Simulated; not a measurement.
# Ba2Tb2F12, r2SCAN: a self-consistent calculation at fixed positions

Program: an electronic-structure code (development build), plane waves with its own PAW datasets. The cell is a slab in vacuum. It was generated, and needn't be a real material.

## Input

Lengths are in Å, energies in eV and positions fractional. Keys for the starting density, mixing and convergence are left out.

```yaml
crystal:
  lattice:
    - [5.727633, 0.0, 0.0]
    - [0.335983, -7.103251, 0.0]
    - [0.0, 0.0, 22.92695262]
  atoms:
    - { symbol: Ba, position: [0.54704, 0.472497, 0.57638602] }
    - { symbol: Ba, position: [0.457592, 0.145835, 0.43004711] }
    - { symbol: Tb, position: [0.000246, 0.971257, 0.56958904] }
    - { symbol: Tb, position: [0.005859, 0.641536, 0.42500659] }
    - { symbol: F, position: [0.840405, 0.216752, 0.6231469] }
    - { symbol: F, position: [0.840773, 0.69594, 0.516081] }
    - { symbol: F, position: [0.147597, 0.403295, 0.37074269] }
    - { symbol: F, position: [0.139173, 0.919206, 0.47757395] }
    - { symbol: F, position: [0.727308, 0.863956, 0.40648618] }
    - { symbol: F, position: [0.719868, 0.455461, 0.44852419] }
    - { symbol: F, position: [0.275279, 0.518837, 0.48125291] }
    - { symbol: F, position: [0.241456, 0.783724, 0.3724219] }
    - { symbol: F, position: [0.244394, 0.743151, 0.59538578] }
    - { symbol: F, position: [0.264042, 0.184554, 0.55167867] }
    - { symbol: F, position: [0.740567, 0.102678, 0.52093598] }
    - { symbol: F, position: [0.705691, 0.823772, 0.62925731] }
kpoints:
  mp_grid: { grid: [3, 3, 1], shift: [0.5, 0.5, 0.0] }
magnetization:
  spin_polarized: false
scf:
  occupations: { method: gaussian, width: 0.1762 }
hamiltonian:
  pseudopotentials: { kind: paw }
  xc: r2scan
efield:
  axis: 3
  dipole_correction: true
basis:
  ecutwfc: 500
```

## Result

- Free energy: -41569.8216 eV per cell, -2598.1138 eV per atom (its zero depends on the PAW datasets)
- Energy extrapolated to zero smearing: -41569.6631 eV per cell
- Valence electrons: 142
- k-points at the start of the run: 5
- Spin: not polarised

Electrons near each atom are the smooth valence density's integral over a sphere (radii in Å: Ba 1.40, Tb 1.40, F 0.96). The spheres may overlap, only waves up to 11 Å⁻¹ are summed, and the values aren't ionic charges.

| Atom | Electrons |
|---|---|
| Ba 1 | 7.29 |
| Ba 2 | 7.28 |
| Tb 3 | 16.71 |
| Tb 4 | 16.73 |
| F 5 | 6.67 |
| F 6 | 6.69 |
| F 7 | 6.67 |
| F 8 | 6.72 |
| F 9 | 6.69 |
| F 10 | 6.68 |
| F 11 | 6.70 |
| F 12 | 6.65 |
| F 13 | 6.70 |
| F 14 | 6.70 |
| F 15 | 6.74 |
| F 16 | 6.58 |

Long-wave Fourier components of the smooth valence density, as its integral over the cell times exp(-iG·r), in electrons:

| h k l | d, Å | Re | Im |
|---|---|---|---|
| 0 0 1 | 22.927 | -123 | -0.46 |
| 0 0 2 | 11.463 | 75.4 | 0.58 |
| 0 0 3 | 7.642 | -20.3 | -0.28 |
| 0 1 0 | 7.103 | 6.02 | 21.0 |
| 0 1 1 | 6.785 | 0.28 | -4.27 |
| 0 1 -1 | 6.785 | -11.1 | -30.7 |
| 0 1 2 | 6.038 | -6.03 | -13.2 |
| 0 1 -2 | 6.038 | 13.5 | 30.2 |
| 0 0 4 | 5.732 | -20.2 | -0.14 |
| 1 0 0 | 5.721 | 28.2 | 0.03 |
| 1 0 1 | 5.551 | -35.2 | -2.17 |
| 1 0 -1 | 5.551 | -14.0 | 1.77 |
| 0 1 3 | 5.203 | 9.81 | 25.3 |
| 0 1 -3 | 5.203 | -12.6 | -21.6 |

This state isn't known to be the ground state.
